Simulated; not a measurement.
# Yb4Pt12, PBE: a self-consistent calculation at fixed positions

Program: an electronic-structure code (development build), plane waves with its own PAW datasets. The cell is disordered. It was generated, and needn't be a real material.

## Input

Lengths are in Å, energies in eV and positions fractional. Keys for the starting density, mixing and convergence are left out.

```yaml
crystal:
  lattice:
    - [7.332595, -0.267703, 0.259303]
    - [0.023291, 6.529892, -0.22794]
    - [-0.581995, 0.539305, 6.349226]
  atoms:
    - { symbol: Yb, position: [0.327328, 0.193575, 0.939946] }
    - { symbol: Yb, position: [0.179559, 0.486438, 0.584356] }
    - { symbol: Yb, position: [0.442222, 0.666769, 0.226769] }
    - { symbol: Yb, position: [0.726444, 0.882918, 0.963157] }
    - { symbol: Pt, position: [0.409141, 0.266863, 0.350889] }
    - { symbol: Pt, position: [0.346283, 0.794852, 0.821406] }
    - { symbol: Pt, position: [0.069009, 0.390121, 0.183024] }
    - { symbol: Pt, position: [0.267937, 0.932188, 0.466323] }
    - { symbol: Pt, position: [0.982057, 0.1272, 0.728949] }
    - { symbol: Pt, position: [0.565284, 0.076267, 0.627355] }
    - { symbol: Pt, position: [0.827402, 0.735677, 0.381037] }
    - { symbol: Pt, position: [0.034312, 0.669208, 0.914945] }
    - { symbol: Pt, position: [0.692269, 0.333717, 0.887462] }
    - { symbol: Pt, position: [0.73707, 0.37475, 0.278851] }
    - { symbol: Pt, position: [0.02049, 0.015718, 0.207736] }
    - { symbol: Pt, position: [0.588292, 0.623692, 0.640202] }
kpoints:
  mp_grid: { grid: [3, 3, 3], shift: [0.0, 0.0, 0.5] }
magnetization:
  spin_polarized: false
scf:
  occupations: { method: fermi_dirac }
  lower_state_search: "off"
hamiltonian:
  pseudopotentials: { kind: paw }
  xc: pbe
basis:
  ecutwfc: 420
```

## Result

- Free energy: -205457.1808 eV per cell, -12841.0738 eV per atom (its zero depends on the PAW datasets)
- Energy extrapolated to zero smearing: -205456.7311 eV per cell
- Valence electrons: 312
- k-points at the start of the run: 14
- Spin: not polarised

Electrons near each atom are the smooth valence density's integral over a sphere (radii in Å: Yb 1.40, Pt 1.40). The spheres may overlap, only waves up to 11 Å⁻¹ are summed, and the values aren't ionic charges.

| Atom | Electrons |
|---|---|
| Yb 1 | 22.25 |
| Yb 2 | 22.26 |
| Yb 3 | 22.29 |
| Yb 4 | 22.34 |
| Pt 5 | 17.40 |
| Pt 6 | 17.41 |
| Pt 7 | 17.22 |
| Pt 8 | 17.34 |
| Pt 9 | 16.81 |
| Pt 10 | 17.29 |
| Pt 11 | 17.04 |
| Pt 12 | 17.07 |
| Pt 13 | 17.08 |
| Pt 14 | 17.08 |
| Pt 15 | 17.15 |
| Pt 16 | 17.14 |

Long-wave Fourier components of the smooth valence density, as the integral over the cell of the density times exp(-iG·r), in electrons:

| h k l | d, Å | Re | Im |
|---|---|---|---|
| 1 0 0 | 7.326 | -14.7 | -13.5 |
| 0 1 0 | 6.523 | -2.52 | 2.60 |
| 0 0 1 | 6.380 | 6.14 | 2.21 |
| 1 0 -1 | 4.954 | 9.59 | 23.6 |
| 1 -1 0 | 4.949 | 9.54 | 6.40 |
| 1 1 0 | 4.798 | -9.30 | -3.34 |
| 1 0 1 | 4.680 | 13.5 | 5.83 |
| 0 1 1 | 4.673 | 11.1 | 14.5 |
| 0 1 -1 | 4.457 | 15.1 | -21.4 |
| 1 -1 -1 | 4.060 | 12.9 | 26.1 |
| 1 1 -1 | 3.839 | 8.76 | 13.2 |
| 1 1 1 | 3.830 | -15.9 | -1.18 |
| 1 -1 1 | 3.776 | -3.01 | -22.0 |
| 2 0 0 | 3.663 | -7.59 | -2.05 |

This state isn't known to be the ground state.
